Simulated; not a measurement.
# Sn2Rb4Au7, PBE: a self-consistent calculation at fixed positions

Program: an electronic-structure code (development build), plane waves with its own PAW datasets. The cell is disordered. It was generated, and needn't be a real material.

## Input

Lengths are in Å, energies in eV and positions fractional. Keys for the starting density, mixing and convergence are left out.

```yaml
crystal:
  lattice:
    - [7.515143, -0.385353, 0.513954]
    - [-0.463802, 7.518807, 1.133747]
    - [1.921352, 1.184559, 7.521934]
  atoms:
    - { symbol: Sn, position: [0.12152, 0.458705, 0.376995] }
    - { symbol: Sn, position: [0.86859, 0.210987, 0.884998] }
    - { symbol: Rb, position: [0.492269, 0.408497, 0.052975] }
    - { symbol: Rb, position: [0.672128, 0.701355, 0.298132] }
    - { symbol: Au, position: [0.223674, 0.108015, 0.468971] }
    - { symbol: Au, position: [0.326915, 0.493731, 0.70283] }
    - { symbol: Au, position: [0.732071, 0.770383, 0.67522] }
    - { symbol: Au, position: [0.107307, 0.725134, 0.560118] }
    - { symbol: Au, position: [0.536437, 0.211376, 0.730863] }
    - { symbol: Au, position: [0.088227, 0.572493, 0.008779] }
    - { symbol: Au, position: [0.379089, 0.874381, 0.707919] }
    - { symbol: Rb, position: [0.185469, 0.953888, 0.111748] }
    - { symbol: Rb, position: [0.788655, 0.180462, 0.331607] }
kpoints:
  mp_grid: { grid: [3, 3, 3], shift: [0.5, 0.5, 0.5] }
magnetization:
  spin_polarized: false
scf:
  occupations: { method: fermi_dirac }
  lower_state_search: "off"
hamiltonian:
  pseudopotentials: { kind: paw }
  xc: pbe
basis:
  ecutwfc: 420
```

## Result

- Free energy: -117162.6821 eV per cell, -9012.5140 eV per atom (its zero depends on the PAW datasets)
- Energy extrapolated to zero smearing: -117162.5852 eV per cell
- Valence electrons: 197
- k-points at the start of the run: 14
- Spin: not polarised

Electrons near each atom are the smooth valence density's integral over a sphere (radii in Å: Sn 1.40, Rb 1.40, Au 1.40). The spheres may overlap, only waves up to 11 Å⁻¹ are summed, and the values aren't ionic charges.

| Atom | Electrons |
|---|---|
| Sn 1 | 12.16 |
| Sn 2 | 12.02 |
| Rb 3 | 7.52 |
| Rb 4 | 7.46 |
| Au 5 | 17.76 |
| Au 6 | 17.76 |
| Au 7 | 17.73 |
| Au 8 | 17.78 |
| Au 9 | 17.75 |
| Au 10 | 17.76 |
| Au 11 | 17.77 |
| Rb 12 | 7.50 |
| Rb 13 | 7.51 |

Long-wave Fourier components of the smooth valence density, as its integral over the cell times exp(-iG·r), in electrons:

| h k l | d, Å | Re | Im |
|---|---|---|---|
| 0 1 0 | 7.171 | -10.7 | 8.95 |
| 0 0 1 | 7.085 | -28.1 | 46.7 |
| 1 0 0 | 7.045 | 2.88 | -36.0 |
| 1 0 1 | 6.170 | 5.91 | -13.8 |
| 0 1 1 | 6.128 | -26.8 | -8.09 |
| 1 -1 0 | 5.623 | -20.2 | -1.45 |
| 1 1 1 | 4.942 | -1.34 | 9.18 |
| 1 1 0 | 4.586 | -6.84 | 22.8 |
| 1 -1 1 | 4.450 | -15.3 | -2.72 |
| 0 1 -1 | 4.381 | -4.50 | -17.1 |
| 1 -1 -1 | 4.360 | -13.3 | 17.3 |
| 1 0 -1 | 4.309 | 1.02 | 45.5 |
| 0 2 1 | 3.721 | 7.88 | -20.2 |
| 1 0 2 | 3.721 | 34.7 | -6.12 |

This state isn't known to be the ground state.
